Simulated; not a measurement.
# Sr2Hg2Ge2Se7S, a composed functional: a self-consistent calculation at fixed positions

Program: an electronic-structure code (development build), plane waves with its own PAW datasets. The cell is a crystal's, with a point defect. It was generated, and needn't be a real material.

## Input

Lengths are in Å, energies in eV and positions fractional. Keys for the starting density, mixing and convergence are left out.

```yaml
crystal:
  lattice:
    - [-11.08481, 0.203521, -0.211111]
    - [0.162446, -5.3775, 3.313731]
    - [-0.03706, 5.47394, 3.472904]
  atoms:
    - { symbol: Sr, position: [0.00143, 0.990805, 0.990873] }
    - { symbol: Sr, position: [0.506207, 0.002286, 0.004589] }
    - { symbol: Hg, position: [0.751206, 0.603025, 0.26961] }
    - { symbol: Hg, position: [0.245696, 0.272958, 0.602146] }
    - { symbol: Ge, position: [0.748355, 0.256201, 0.695693] }
    - { symbol: Ge, position: [0.252313, 0.682524, 0.252262] }
    - { symbol: Se, position: [0.419586, 0.925917, 0.464099] }
    - { symbol: Se, position: [0.585594, 0.463913, 0.93171] }
    - { symbol: Se, position: [0.087019, 0.924802, 0.462987] }
    - { symbol: Se, position: [0.920755, 0.475465, 0.937499] }
    - { symbol: S, position: [0.752542, 0.889677, 0.687999] }
    - { symbol: Se, position: [0.24888, 0.694973, 0.903378] }
    - { symbol: Se, position: [0.750226, 0.185177, 0.314716] }
    - { symbol: Se, position: [0.255643, 0.31418, 0.192894] }
kpoints:
  mp_grid: { grid: [2, 3, 3], shift: [0.5, 0.0, 0.5] }
magnetization:
  spin_polarized: false
scf:
  occupations: { method: fermi_dirac }
  lower_state_search: "off"
hamiltonian:
  pseudopotentials: { kind: paw }
  xc:
    exchange: { pbe: { weight: 1.0, kappa: 0.544, mu: 0.2303 } }
    correlation: lda
total_charge: 1
basis:
  ecutwfc: 420
```

## Result

- Free energy: -83142.7948 eV per cell, -5938.7711 eV per atom (its zero depends on the PAW datasets)
- Energy extrapolated to zero smearing: -83142.6736 eV per cell
- Valence electrons: 205
- k-points at the start of the run: 9
- Spin: not polarised

Electrons near each atom are the smooth valence density's integral over a sphere (radii in Å: Sr 1.40, Hg 1.40, Ge 1.40, Se 1.40, S 1.32). The spheres may overlap, only waves up to 11 Å⁻¹ are summed, and the values aren't ionic charges.

| Atom | Electrons |
|---|---|
| Sr 1 | 7.92 |
| Sr 2 | 7.92 |
| Hg 3 | 18.54 |
| Hg 4 | 18.59 |
| Ge 5 | 13.10 |
| Ge 6 | 13.31 |
| Se 7 | 14.99 |
| Se 8 | 15.01 |
| Se 9 | 15.00 |
| Se 10 | 14.98 |
| S 11 | 5.31 |
| Se 12 | 15.13 |
| Se 13 | 15.05 |
| Se 14 | 15.14 |

Long-wave Fourier components of the smooth valence density, as its integral over the cell times exp(-iG·r), in electrons:

| h k l | d, Å | Re | Im |
|---|---|---|---|
| 1 0 0 | 11.073 | -0.02 | -9.73 |
| 0 0 1 | 5.828 | 2.49 | -16.2 |
| 0 1 0 | 5.673 | -10.3 | -9.57 |
| 2 0 0 | 5.537 | -62.3 | -1.41 |
| 0 1 -1 | 5.421 | -53.9 | 8.71 |
| 1 0 -1 | 5.185 | 2.02 | 9.32 |
| 1 -1 0 | 5.159 | -15.7 | -14.4 |
| 1 0 1 | 5.130 | -1.44 | 11.5 |
| 1 1 0 | 4.946 | 14.4 | -11.5 |
| 1 -1 1 | 4.943 | -11.4 | -4.14 |
| 1 1 -1 | 4.798 | 10.8 | -1.84 |
| 2 -1 0 | 4.069 | 32.4 | -20.4 |
| 2 0 -1 | 4.040 | 18.7 | -21.5 |
| 2 0 1 | 3.989 | 23.4 | 22.2 |

This state isn't known to be the ground state.
